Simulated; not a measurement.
# CSnH6, r2SCAN: a self-consistent calculation at fixed positions

Program: an electronic-structure code (development build), plane waves with its own PAW datasets. The system is an isolated atom, molecule or cluster in a periodic box.

## Input

Lengths are in Å, energies in eV and positions fractional. Keys for the starting density, mixing and convergence are left out.

```yaml
crystal:
  lattice:
    - [12.120207, 0.0, 0.0]
    - [0.0, 12.347305, 0.0]
    - [0.0, 0.0, 11.26588]
  atoms:
    - { symbol: C, position: [0.428468864, 0.401051794, 0.477483974] }
    - { symbol: Sn, position: [0.562214965, 0.522982992, 0.502205729] }
    - { symbol: H, position: [0.354542936, 0.453891461, 0.449711931] }
    - { symbol: H, position: [0.45676998, 0.348021994, 0.407337066] }
    - { symbol: H, position: [0.420454, 0.370792689, 0.558890526] }
    - { symbol: H, position: [0.642816887, 0.491055882, 0.618570963] }
    - { symbol: H, position: [0.509451603, 0.651978006, 0.527962414] }
    - { symbol: H, position: [0.645457064, 0.53438496, 0.381429037] }
kpoints:
  mp_grid: { grid: [1, 1, 1], shift: [0.0, 0.0, 0.0] }
magnetization:
  spin_polarized: false
scf:
  occupations: { method: cold, width: 0.0351 }
  lower_state_search: "off"
hamiltonian:
  pseudopotentials: { kind: paw }
  xc: r2scan
basis:
  ecutwfc: 500
```

## Result

- Free energy: -6384.9966 eV per cell, -798.1246 eV per atom (its zero depends on the PAW datasets)
- Energy extrapolated to zero smearing: -6384.9966 eV per cell
- Valence electrons: 24
- k-points at the start of the run: 1
- Spin: not polarised

Electrons near each atom are the smooth valence density's integral over a sphere (radii in Å: C 1.06, Sn 1.40, H 0.66). The spheres may overlap, only waves up to 11 Å⁻¹ are summed, and the values aren't ionic charges.

| Atom | Electrons |
|---|---|
| C 1 | 4.43 |
| Sn 2 | 12.57 |
| H 3 | 0.80 |
| H 4 | 0.88 |
| H 5 | 1.00 |
| H 6 | 0.68 |
| H 7 | 0.65 |
| H 8 | 0.67 |

Long-wave Fourier components of the smooth valence density, as its integral over the cell times exp(-iG·r), in electrons:

| h k l | d, Å | Re | Im |
|---|---|---|---|
| 0 1 0 | 12.347 | -21.1 | -1.10 |
| 1 0 0 | 12.120 | -20.4 | 3.57 |
| 0 0 1 | 11.266 | -22.2 | -0.66 |
| 1 1 0 | 8.649 | 15.3 | -3.11 |
| 1 -1 0 | 8.649 | 20.5 | -4.77 |
| 0 1 1 | 8.322 | 19.0 | 1.43 |
| 0 1 -1 | 8.322 | 20.1 | 0.46 |
| 1 0 1 | 8.252 | 18.5 | -2.58 |
| 1 0 -1 | 8.252 | 19.6 | -3.60 |
| 1 1 1 | 6.861 | -13.3 | 2.72 |
| 1 1 -1 | 6.861 | -15.3 | 2.77 |
| 1 -1 1 | 6.861 | -19.2 | 3.43 |
| 1 -1 -1 | 6.861 | -19.0 | 4.82 |
| 0 2 0 | 6.174 | 14.5 | 1.01 |

This state isn't known to be the ground state.
